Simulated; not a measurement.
# Cr4Si2O8, a composed functional: a self-consistent calculation at fixed positions

Program: an electronic-structure code (development build), plane waves with its own PAW datasets. The cell is strained, with displaced atoms. It was generated, and needn't be a real material.

## Input

Lengths are in Å, energies in eV and positions fractional. Keys for the starting density, mixing and convergence are left out.

```yaml
crystal:
  lattice:
    - [-2.837039, 0.059249, 4.991806]
    - [2.971189, -0.08217, 5.071544]
    - [2.76561, 5.567895, 0.026525]
  atoms:
    - { symbol: Cr, position: [0.465475, 0.502259, 0.220761] }
    - { symbol: Cr, position: [0.753696, 0.781249, 0.24662] }
    - { symbol: Cr, position: [0.498824, 0.513516, 0.752428] }
    - { symbol: Cr, position: [0.25077, 0.211329, 0.729151] }
    - { symbol: Si, position: [0.127715, 0.100021, 0.239958] }
    - { symbol: Si, position: [0.885911, 0.863363, 0.76805] }
    - { symbol: O, position: [0.330898, 0.1614, 0.084875] }
    - { symbol: O, position: [0.150342, 0.303619, 0.408432] }
    - { symbol: O, position: [0.251117, 0.795862, 0.390395] }
    - { symbol: O, position: [0.752115, 0.28375, 0.088135] }
    - { symbol: O, position: [0.688094, 0.835335, 0.906994] }
    - { symbol: O, position: [0.874144, 0.676075, 0.593543] }
    - { symbol: O, position: [0.76974, 0.201643, 0.601335] }
    - { symbol: O, position: [0.226825, 0.751296, 0.89306] }
kpoints:
  mp_grid: { grid: [4, 4, 3], shift: [0.5, 0.5, 0.5] }
magnetization:
  spin_polarized: false
scf:
  occupations: { method: fermi_dirac }
  lower_state_search: "off"
hamiltonian:
  pseudopotentials: { kind: paw }
  xc: { exchange: { slater: 0.58, rpbe: 0.42 }, correlation: pbe }
basis:
  ecutwfc: 420
```

## Result

- Free energy: -19008.1636 eV per cell, -1357.7260 eV per atom (its zero depends on the PAW datasets)
- Energy extrapolated to zero smearing: -19007.8073 eV per cell
- Valence electrons: 112
- k-points at the start of the run: 24
- Spin: not polarised

Electrons near each atom are the smooth valence density's integral over a sphere (radii in Å: Cr 1.40, Si 1.40, O 0.95). The spheres may overlap, only waves up to 11 Å⁻¹ are summed, and the values aren't ionic charges.

| Atom | Electrons |
|---|---|
| Cr 1 | 13.37 |
| Cr 2 | 13.31 |
| Cr 3 | 13.32 |
| Cr 4 | 13.47 |
| Si 5 | 6.18 |
| Si 6 | 6.50 |
| O 7 | 5.66 |
| O 8 | 5.71 |
| O 9 | 5.84 |
| O 10 | 5.72 |
| O 11 | 5.79 |
| O 12 | 5.70 |
| O 13 | 5.65 |
| O 14 | 5.80 |

Long-wave Fourier components of the smooth valence density, as its integral over the cell times exp(-iG·r), in electrons:

| h k l | d, Å | Re | Im |
|---|---|---|---|
| 0 0 1 | 5.633 | 1.89 | 0.72 |
| 1 1 0 | 5.030 | 0.67 | 0.89 |
| 0 1 0 | 4.715 | -11.5 | 1.54 |
| 1 0 0 | 4.614 | -15.8 | -2.87 |
| 0 1 1 | 4.559 | 11.2 | 2.24 |
| 1 0 -1 | 4.480 | -19.0 | 1.34 |
| 1 1 -1 | 3.759 | 3.37 | 0.64 |
| 1 1 1 | 3.745 | 2.78 | 1.58 |
| 0 1 -1 | 3.088 | -6.19 | 1.21 |
| 1 0 1 | 3.055 | -2.61 | 2.49 |
| 0 1 2 | 2.959 | -4.16 | 0.54 |
| 1 0 -2 | 2.940 | 4.39 | -0.30 |
| 1 -1 -1 | 2.901 | -2.37 | -0.83 |
| 1 2 0 | 2.862 | -28.5 | -0.27 |

This state isn't known to be the ground state.
